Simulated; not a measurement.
# S8Sc4Mn2, r2SCAN: a self-consistent calculation at fixed positions

Program: an electronic-structure code (development build), plane waves with its own PAW datasets. The cell is strained, with displaced atoms. It was generated, and needn't be a real material.

## Input

Lengths are in Å, energies in eV and positions fractional. Keys for the starting density, mixing and convergence are left out.

```yaml
crystal:
  lattice:
    - [-0.026752, 5.334086, 5.299579]
    - [5.266489, -0.011931, 5.284758]
    - [5.265668, 5.318444, -0.01111]
  atoms:
    - { symbol: S, position: [0.257482, 0.269218, 0.213117] }
    - { symbol: S, position: [0.260212, 0.737925, 0.733317] }
    - { symbol: S, position: [0.252994, 0.232395, 0.737178] }
    - { symbol: S, position: [0.707973, 0.286594, 0.736147] }
    - { symbol: S, position: [0.744687, 0.243941, 0.264693] }
    - { symbol: S, position: [0.731799, 0.795881, 0.706288] }
    - { symbol: S, position: [0.260173, 0.709454, 0.274023] }
    - { symbol: S, position: [0.744477, 0.747672, 0.293176] }
    - { symbol: Sc, position: [0.492251, 0.487398, 0.492009] }
    - { symbol: Sc, position: [0.004668, 0.513454, 0.507762] }
    - { symbol: Sc, position: [0.500432, 0.498868, 0.016805] }
    - { symbol: Sc, position: [0.500503, 0.014407, 0.501514] }
    - { symbol: Mn, position: [0.136544, 0.140012, 0.11972] }
    - { symbol: Mn, position: [0.880089, 0.889753, 0.836037] }
kpoints:
  mp_grid: { grid: [3, 3, 3], shift: [0.5, 0.5, 0.5] }
magnetization:
  spin_polarized: false
scf:
  occupations: { method: fermi_dirac }
  lower_state_search: "off"
hamiltonian:
  pseudopotentials: { kind: paw }
  xc: r2scan
basis:
  ecutwfc: 500
```

## Result

- Free energy: -23633.8678 eV per cell, -1688.1334 eV per atom (its zero depends on the PAW datasets)
- Energy extrapolated to zero smearing: -23633.7008 eV per cell
- Valence electrons: 122
- k-points at the start of the run: 14
- Spin: not polarised

Electrons near each atom are the smooth valence density's integral over a sphere (radii in Å: S 1.32, Sc 1.40, Mn 1.40). The spheres may overlap, only waves up to 11 Å⁻¹ are summed, and the values aren't ionic charges.

| Atom | Electrons |
|---|---|
| S 1 | 5.52 |
| S 2 | 5.39 |
| S 3 | 5.51 |
| S 4 | 5.42 |
| S 5 | 5.47 |
| S 6 | 5.54 |
| S 7 | 5.53 |
| S 8 | 5.37 |
| Sc 9 | 9.68 |
| Sc 10 | 9.54 |
| Sc 11 | 9.48 |
| Sc 12 | 9.74 |
| Mn 13 | 14.42 |
| Mn 14 | 14.16 |

Long-wave Fourier components of the smooth valence density, as the integral over the cell of the density times exp(-iG·r), in electrons:

| h k l | d, Å | Re | Im |
|---|---|---|---|
| 1 0 0 | 6.145 | -3.05 | -1.80 |
| 0 1 0 | 6.122 | -0.77 | -2.79 |
| 0 0 1 | 6.121 | -5.89 | 1.54 |
| 1 1 1 | 6.104 | -1.90 | -4.83 |
| 1 0 1 | 5.332 | -2.42 | -2.11 |
| 1 1 0 | 5.298 | -0.47 | 5.48 |
| 0 1 1 | 5.279 | -2.98 | 0.05 |
| 1 -1 0 | 3.761 | 23.4 | 0.86 |
| 2 1 1 | 3.759 | -22.8 | 3.13 |
| 0 1 -1 | 3.757 | 22.2 | -9.98 |
| 1 0 -1 | 3.749 | 22.6 | -6.49 |
| 1 1 2 | 3.742 | -23.2 | 0.43 |
| 1 2 1 | 3.730 | -22.7 | 4.05 |
| 2 0 1 | 3.217 | -26.1 | -0.82 |

This state isn't known to be the ground state. Spin polarisation was switched off, and a magnetic state may lie much lower.
